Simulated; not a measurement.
# Ba2F2Cu2Ge2, PBE +U: a self-consistent calculation at fixed positions

Program: an electronic-structure code (development build), plane waves with its own PAW datasets. The cell is a known structure type with other elements put in, at an estimated volume. It was generated, and needn't be a real material.

## Input

Lengths are in Å, energies in eV and positions fractional. Keys for the starting density, mixing and convergence are left out.

```yaml
crystal:
  lattice:
    - [4.266225, 0.0, 0.0]
    - [0.0, 4.266225, 0.0]
    - [0.0, 0.0, 9.399671]
  atoms:
    - { symbol: Ba, position: [0.75, 0.75, 0.35079] }
    - { symbol: Ba, position: [0.25, 0.25, 0.64921] }
    - { symbol: F, position: [0.25, 0.75, 0.5] }
    - { symbol: F, position: [0.75, 0.25, 0.5] }
    - { symbol: Cu, position: [0.25, 0.75, 0.0] }
    - { symbol: Cu, position: [0.75, 0.25, 0.0] }
    - { symbol: Ge, position: [0.25, 0.25, 0.16604] }
    - { symbol: Ge, position: [0.75, 0.75, 0.83396] }
kpoints:
  mp_grid: { grid: [4, 4, 2], shift: [0.5, 0.5, 0.0] }
magnetization:
  spin_polarized: true
scf:
  occupations: { method: fermi_dirac }
hamiltonian:
  pseudopotentials: { kind: paw }
  xc: pbe
  hubbard:
    projectors: all-electron-ortho-atomic
    sites: [{ species: Cu, l: d, u_eff: 1.11 }]
    double_counting: amf
basis:
  ecutwfc: 420
```

## Result

- Free energy: -35362.4254 eV per cell, -4420.3032 eV per atom (its zero depends on the PAW datasets)
- Energy extrapolated to zero smearing: -35362.3592 eV per cell
- Valence electrons: 100
- k-points at the start of the run: 6
- Spin: collinear, with every site's spin moment under 0.01 μB

Electrons near each atom are the smooth valence density's integral over a sphere (radii in Å: Ba 1.40, F 0.96, Cu 1.40, Ge 1.40). The spheres may overlap, only waves up to 11 Å⁻¹ are summed, and the values aren't ionic charges.

| Atom | Electrons |
|---|---|
| Ba 1 | 7.39 |
| Ba 2 | 7.39 |
| F 3 | 6.74 |
| F 4 | 6.74 |
| Cu 5 | 18.34 |
| Cu 6 | 18.34 |
| Ge 7 | 12.81 |
| Ge 8 | 12.81 |

Long-wave Fourier components of the smooth valence density, as its integral over the cell times exp(-iG·r), in electrons:

| h k l | d, Å | Re | Im |
|---|---|---|---|
| 0 0 1 | 9.400 | 26.3 | 0.00 |
| 0 0 2 | 4.700 | 31.1 | 0.00 |
| 0 1 1 | 3.885 | -10.8 | 0.00 |
| 0 1 -1 | 3.885 | 10.8 | 0.00 |
| 1 0 1 | 3.885 | -10.8 | 0.00 |
| 1 0 -1 | 3.885 | 10.8 | 0.00 |
| 0 1 2 | 3.159 | -24.4 | 0.00 |
| 0 1 -2 | 3.159 | 24.4 | 0.00 |
| 1 0 2 | 3.159 | -24.4 | 0.00 |
| 1 0 -2 | 3.159 | 24.4 | 0.00 |
| 0 0 3 | 3.133 | 5.47 | 0.00 |
| 1 1 0 | 3.017 | 13.9 | 0.00 |
| 1 -1 0 | 3.017 | -13.9 | 0.00 |
| 1 1 1 | 2.872 | 12.0 | 0.00 |

This state isn't known to be the ground state.
